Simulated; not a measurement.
# Ir2H4Te4, r2SCAN: a self-consistent calculation at fixed positions

Program: an electronic-structure code (development build), plane waves with its own PAW datasets. The cell is a known structure type with other elements put in, at an estimated volume. It was generated, and needn't be a real material.

## Input

Lengths are in Å, energies in eV and positions fractional. Keys for the starting density, mixing and convergence are left out.

```yaml
crystal:
  lattice:
    - [-0.107846, 0.0, 4.063999]
    - [6.764573, 0.0, 0.0]
    - [3.328363, 6.104716, 2.031999]
  atoms:
    - { symbol: Ir, position: [0.84746, 0.84746, 0.30508] }
    - { symbol: Ir, position: [0.15254, 0.15254, 0.69492] }
    - { symbol: H, position: [0.162532, 0.675914, 0.67609] }
    - { symbol: H, position: [0.838622, 0.352004, 0.32391] }
    - { symbol: H, position: [0.832, 0.5, 0.0] }
    - { symbol: Te, position: [0.489, 0.115, 0.0] }
    - { symbol: Te, position: [0.2154, 0.5994, 0.5592] }
    - { symbol: Te, position: [0.7746, 0.1586, 0.4408] }
    - { symbol: H, position: [0.25, 0.666, 0.0] }
    - { symbol: Te, position: [0.942, 0.687, 0.0] }
kpoints:
  mp_grid: { grid: [5, 3, 3], shift: [0.0, 0.5, 0.5] }
magnetization:
  spin_polarized: false
scf:
  occupations: { method: cold, width: 0.1121 }
  lower_state_search: "off"
hamiltonian:
  pseudopotentials: { kind: paw }
  xc: r2scan
basis:
  ecutwfc: 500
```

## Result

- Free energy: -51922.1858 eV per cell, -5192.2186 eV per atom (its zero depends on the PAW datasets)
- Energy extrapolated to zero smearing: -51922.1884 eV per cell
- Valence electrons: 102
- k-points at the start of the run: 23
- Spin: not polarised

Electrons near each atom are the smooth valence density's integral over a sphere (radii in Å: Ir 1.40, H 0.66, Te 1.40). The spheres may overlap, only waves up to 11 Å⁻¹ are summed, and the values aren't ionic charges.

| Atom | Electrons |
|---|---|
| Ir 1 | 15.95 |
| Ir 2 | 15.96 |
| H 3 | 1.30 |
| H 4 | 1.30 |
| H 5 | 0.96 |
| Te 6 | 14.11 |
| Te 7 | 14.76 |
| Te 8 | 14.76 |
| H 9 | 1.06 |
| Te 10 | 15.05 |

Long-wave Fourier components of the smooth valence density, as its integral over the cell times exp(-iG·r), in electrons:

| h k l | d, Å | Re | Im |
|---|---|---|---|
| 0 0 1 | 6.105 | -7.28 | 0.00 |
| 0 1 0 | 5.915 | 16.1 | 0.81 |
| 0 1 1 | 5.915 | 16.1 | 0.81 |
| 1 0 0 | 3.856 | 18.6 | 3.27 |
| 1 0 1 | 3.856 | 18.6 | 3.27 |
| 1 -1 0 | 3.525 | -3.08 | -4.56 |
| 0 1 -1 | 3.487 | -9.75 | 10.8 |
| 0 1 2 | 3.487 | -9.76 | 10.8 |
| 1 1 1 | 3.443 | -8.82 | -0.96 |
| 0 2 1 | 3.381 | 19.0 | 2.17 |
| 1 -1 1 | 3.053 | -1.02 | -28.3 |
| 1 -1 -1 | 3.053 | -1.02 | -28.3 |
| 0 0 2 | 3.052 | 18.0 | 0.00 |
| 1 1 0 | 2.999 | -7.64 | 24.7 |

This state isn't known to be the ground state.
